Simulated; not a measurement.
# Si, PBE: a self-consistent calculation at fixed positions

Program: an electronic-structure code (development build), plane waves with its own PAW datasets. The system is an isolated atom, molecule or cluster in a periodic box.

## Input

Lengths are in Å, energies in eV and positions fractional. Keys for the starting density, mixing and convergence are left out.

```yaml
crystal:
  lattice:
    - [5.767132, 0.0, 0.0]
    - [0.0, 7.957379, 0.0]
    - [0.0, 0.0, 5.826627]
  atoms:
    - { symbol: Si, position: [0.267053, 0.300125, 0.926018] }
kpoints:
  mp_grid: { grid: [1, 1, 1], shift: [0.0, 0.0, 0.0] }
magnetization:
  spin_polarized: false
scf:
  occupations: { method: fermi_dirac }
  lower_state_search: "off"
hamiltonian:
  pseudopotentials: { kind: paw }
  xc: pbe
basis:
  ecutwfc: 420
```

## Result

- Free energy: -630.6497 eV per cell, -630.6497 eV per atom (its zero depends on the PAW datasets)
- Energy extrapolated to zero smearing: -630.4664 eV per cell
- Valence electrons: 4
- k-points at the start of the run: 1
- Spin: not polarised

Electrons near each atom are the smooth valence density's integral over a sphere (radii in Å: Si 1.40). The spheres may overlap, only waves up to 11 Å⁻¹ are summed, and the values aren't ionic charges.

| Atom | Electrons |
|---|---|
| Si 1 | 2.55 |

Long-wave Fourier components of the smooth valence density, as its integral over the cell times exp(-iG·r), in electrons:

| h k l | d, Å | Re | Im |
|---|---|---|---|
| 0 1 0 | 7.957 | -0.98 | -3.01 |
| 0 0 1 | 5.827 | 2.48 | 1.24 |
| 1 0 0 | 5.767 | -0.29 | -2.74 |
| 0 1 1 | 4.701 | 0.33 | -2.20 |
| 0 1 -1 | 4.701 | -1.56 | -1.58 |
| 1 1 0 | 4.670 | -2.02 | 0.91 |
| 1 -1 0 | 4.670 | 2.17 | 0.46 |
| 1 0 1 | 4.099 | 0.68 | -1.82 |
| 1 0 -1 | 4.099 | -1.05 | -1.63 |
| 0 2 0 | 3.979 | -1.30 | 0.95 |
| 1 1 1 | 3.644 | -1.57 | -0.07 |
| 1 1 -1 | 3.644 | -0.99 | 1.22 |
| 1 -1 1 | 3.644 | 1.23 | 0.98 |
| 1 -1 -1 | 3.644 | 1.52 | -0.40 |

This state isn't known to be the ground state.
